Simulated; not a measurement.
# F6CrCs2, r2SCAN: a self-consistent calculation at fixed positions

Program: an electronic-structure code (development build), plane waves with its own PAW datasets. The cell is strained, with displaced atoms. It was generated, and needn't be a real material.

## Input

Lengths are in Å, energies in eV and positions fractional. Keys for the starting density, mixing and convergence are left out.

```yaml
crystal:
  lattice:
    - [-0.001829, 4.386772, 4.402068]
    - [4.400743, -0.00624, 4.406479]
    - [4.400831, 4.391271, -0.006328]
  atoms:
    - { symbol: F, position: [0.824576, 0.177318, 0.181365] }
    - { symbol: F, position: [0.212097, 0.786011, 0.195946] }
    - { symbol: F, position: [0.212192, 0.773924, 0.818338] }
    - { symbol: F, position: [0.814459, 0.163306, 0.802876] }
    - { symbol: F, position: [0.166554, 0.180281, 0.852023] }
    - { symbol: F, position: [0.809927, 0.820245, 0.203998] }
    - { symbol: Cr, position: [0.990521, 0.996972, 0.99243] }
    - { symbol: Cs, position: [0.264228, 0.239742, 0.261462] }
    - { symbol: Cs, position: [0.753114, 0.758289, 0.746462] }
kpoints:
  mp_grid: { grid: [4, 4, 4], shift: [0.0, 0.0, 0.0] }
magnetization:
  spin_polarized: false
scf:
  occupations: { method: fermi_dirac }
  lower_state_search: "off"
hamiltonian:
  pseudopotentials: { kind: paw }
  xc: r2scan
basis:
  ecutwfc: 500
```

## Result

- Free energy: -19618.0120 eV per cell, -2179.7791 eV per atom (its zero depends on the PAW datasets)
- Energy extrapolated to zero smearing: -19617.8357 eV per cell
- Valence electrons: 74
- k-points at the start of the run: 36
- Spin: not polarised

Electrons near each atom are the smooth valence density's integral over a sphere (radii in Å: F 0.96, Cr 1.40, Cs 1.40). The spheres may overlap, only waves up to 11 Å⁻¹ are summed, and the values aren't ionic charges.

| Atom | Electrons |
|---|---|
| F 1 | 6.90 |
| F 2 | 6.78 |
| F 3 | 6.80 |
| F 4 | 6.90 |
| F 5 | 6.92 |
| F 6 | 6.93 |
| Cr 7 | 18.97 |
| Cs 8 | 6.70 |
| Cs 9 | 6.70 |

Long-wave Fourier components of the smooth valence density, as its integral over the cell times exp(-iG·r), in electrons:

| h k l | d, Å | Re | Im |
|---|---|---|---|
| 0 0 1 | 5.085 | 26.5 | -0.51 |
| 0 1 0 | 5.085 | 26.5 | 1.74 |
| 1 0 0 | 5.078 | 25.4 | 0.11 |
| 1 1 1 | 5.076 | 25.5 | 1.26 |
| 1 1 0 | 4.407 | 18.1 | 2.23 |
| 0 1 1 | 4.402 | 16.3 | -0.69 |
| 1 0 1 | 4.392 | 15.8 | 0.04 |
| 1 0 -1 | 3.115 | 12.5 | -1.83 |
| 0 1 -1 | 3.115 | 11.6 | -0.87 |
| 1 2 1 | 3.114 | 10.8 | 2.67 |
| 1 -1 0 | 3.110 | 9.95 | 5.24 |
| 1 1 2 | 3.108 | 9.41 | -3.20 |
| 2 1 1 | 3.107 | 10.3 | 0.29 |
| 1 1 -1 | 2.659 | 7.78 | -1.71 |

This state isn't known to be the ground state.
